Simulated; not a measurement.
# LiBaAg2, r2SCAN: a self-consistent calculation at fixed positions

Program: an electronic-structure code (development build), plane waves with its own PAW datasets. The cell is a known structure type with other elements put in, then strained and with its atoms displaced. It was generated, and needn't be a real material.

## Input

Lengths are in Å, energies in eV and positions fractional. Keys for the starting density, mixing and convergence are left out.

```yaml
crystal:
  lattice:
    - [0.009905, 3.56868, 3.570483]
    - [3.627525, -0.040672, 3.62106]
    - [3.562752, 3.554484, 0.024101]
  atoms:
    - { symbol: Li, position: [0.747828, 0.73564, 0.780937] }
    - { symbol: Ba, position: [0.26389, 0.243078, 0.234762] }
    - { symbol: Ag, position: [0.502886, 0.484195, 0.511572] }
    - { symbol: Ag, position: [0.994531, 0.015839, 0.993132] }
kpoints:
  mp_grid: { grid: [5, 4, 5], shift: [0.5, 0.5, 0.5] }
magnetization:
  spin_polarized: false
scf:
  occupations: { method: cold, width: 0.0462 }
  lower_state_search: "off"
hamiltonian:
  pseudopotentials: { kind: paw }
  xc: r2scan
basis:
  ecutwfc: 500
```

## Result

- Free energy: -21377.1764 eV per cell, -5344.2941 eV per atom (its zero depends on the PAW datasets)
- Energy extrapolated to zero smearing: -21377.1762 eV per cell
- Valence electrons: 51
- k-points at the start of the run: 50
- Spin: not polarised

Electrons near each atom are the smooth valence density's integral over a sphere (radii in Å: Li 1.40, Ba 1.40, Ag 1.40). The spheres may overlap, only waves up to 11 Å⁻¹ are summed, and the values aren't ionic charges.

| Atom | Electrons |
|---|---|
| Li 1 | 2.53 |
| Ba 2 | 7.49 |
| Ag 3 | 18.12 |
| Ag 4 | 18.11 |

Long-wave Fourier components of the smooth valence density, as its integral over the cell times exp(-iG·r), in electrons:

| h k l | d, Å | Re | Im |
|---|---|---|---|
| 0 1 0 | 4.200 | 0.03 | -6.35 |
| 1 1 1 | 4.137 | -0.47 | 2.78 |
| 1 0 0 | 4.122 | -0.49 | -2.41 |
| 0 0 1 | 4.100 | 0.93 | -1.47 |
| 0 1 1 | 3.589 | 21.9 | -0.84 |
| 1 1 0 | 3.583 | 21.8 | 0.21 |
| 1 0 1 | 3.582 | 21.8 | 0.15 |
| 1 2 1 | 2.562 | 26.1 | 0.09 |
| 1 -1 0 | 2.555 | 26.0 | -0.27 |
| 0 1 -1 | 2.542 | 25.7 | 0.65 |
| 2 1 1 | 2.524 | 25.8 | -0.18 |
| 1 1 2 | 2.516 | 25.6 | -0.58 |
| 1 0 -1 | 2.510 | 25.6 | 0.41 |
| 0 2 1 | 2.187 | -0.34 | -2.74 |

This state isn't known to be the ground state.
